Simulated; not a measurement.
# Sm2Cd4, PBE +U: a self-consistent calculation at fixed positions

Program: an electronic-structure code (development build), plane waves with its own PAW datasets. The cell is strained, with displaced atoms. It was generated, and needn't be a real material.

## Input

Lengths are in Å, energies in eV and positions fractional. Keys for the starting density, mixing and convergence are left out.

```yaml
crystal:
  lattice:
    - [2.513332, 4.412811, -0.038193]
    - [-2.481271, 4.394301, -0.016628]
    - [-0.029954, -0.043964, 7.083123]
  atoms:
    - { symbol: Sm, position: [0.999742, 0.028247, 0.996019], spin: 5, spin_axis: [-0.00423, -0.00621, 0.99997] }
    - { symbol: Sm, position: [0.967654, 0.023234, 0.483717], spin: -5, spin_axis: [-0.00423, -0.00621, 0.99997] }
    - { symbol: Cd, position: [0.340597, 0.345475, 0.204356] }
    - { symbol: Cd, position: [0.341844, 0.312038, 0.718071] }
    - { symbol: Cd, position: [0.641945, 0.685156, 0.283685] }
    - { symbol: Cd, position: [0.654578, 0.686096, 0.770877] }
kpoints:
  mp_grid: { grid: [4, 4, 3], shift: [0.0, 0.0, 0.0] }
magnetization:
  noncollinear: true
  spin_orbit: false
scf:
  occupations: { method: fermi_dirac }
hamiltonian:
  pseudopotentials: { kind: paw }
  xc: pbe
  hubbard:
    projectors: all-electron-ortho-atomic
    sites: [{ species: Sm, l: f, u_eff: 4.32 }]
basis:
  ecutwfc: 420
```

## Result

- Free energy: -49507.4822 eV per cell, -8251.2470 eV per atom (its zero depends on the PAW datasets)
- Energy extrapolated to zero smearing: -49507.3978 eV per cell
- Valence electrons: 112
- k-points at the start of the run: 48
- Spin: spinor wavefunctions
- Total spin moment of the cell: about (0.1, 0.1, -12.7) μB

Electrons near each atom are the smooth valence density's integral over a sphere (radii in Å: Sm 1.40, Cd 1.40). The spheres may overlap, only waves up to 11 Å⁻¹ are summed, and the values aren't ionic charges. The spin moments are the program's own, under a smooth weight round each atom that overlaps its neighbours', so an atom can show some of a neighbour's spin and they needn't add up to the total.

| Atom | Electrons | Spin moment (x, y, z), μB |
|---|---|---|
| Sm 1 | 13.84 | 0.02, 0.04, -5.56 |
| Sm 2 | 13.84 | 0.02, 0.04, -5.56 |
| Cd 3 | 18.80 | 0.00, 0.00, -0.03 |
| Cd 4 | 18.79 | 0.00, 0.00, -0.03 |
| Cd 5 | 18.80 | 0.00, 0.00, -0.03 |
| Cd 6 | 18.79 | 0.00, 0.00, -0.03 |

Eigenvalues of the Hubbard occupation matrices (spin and orbital together):

- Sm 1 4f: 0.00 0.00 0.00 0.00 0.00 0.00 0.00 0.00 0.97 0.98 0.98 0.98 0.99 0.99
- Sm 2 4f: 0.00 0.00 0.00 0.00 0.00 0.00 0.00 0.00 0.97 0.98 0.98 0.98 0.99 0.99

Long-wave Fourier components of the smooth valence density, as its integral over the cell times exp(-iG·r), in electrons:

| h k l | d, Å | Re | Im |
|---|---|---|---|
| 0 0 1 | 7.082 | 0.15 | -0.45 |
| 1 1 0 | 4.403 | -9.09 | -1.11 |
| 1 0 0 | 4.358 | -14.3 | 1.12 |
| 0 1 0 | 4.331 | -5.44 | -2.30 |
| 1 1 -1 | 3.760 | -0.45 | 5.01 |
| 1 0 -1 | 3.734 | 0.95 | -3.80 |
| 1 1 1 | 3.719 | 1.18 | -4.59 |
| 0 1 1 | 3.697 | 0.63 | -0.41 |
| 0 1 -1 | 3.693 | -2.21 | -3.95 |
| 1 0 1 | 3.689 | 0.02 | -4.22 |
| 0 0 2 | 3.541 | -34.1 | -1.34 |
| 1 1 -2 | 2.776 | 21.1 | -3.20 |
| 1 0 -2 | 2.767 | 59.3 | -2.06 |
| 0 1 2 | 2.743 | 17.8 | -0.41 |

This state isn't known to be the ground state. An open f shell has many self-consistent states, and a run often ends in a higher one.
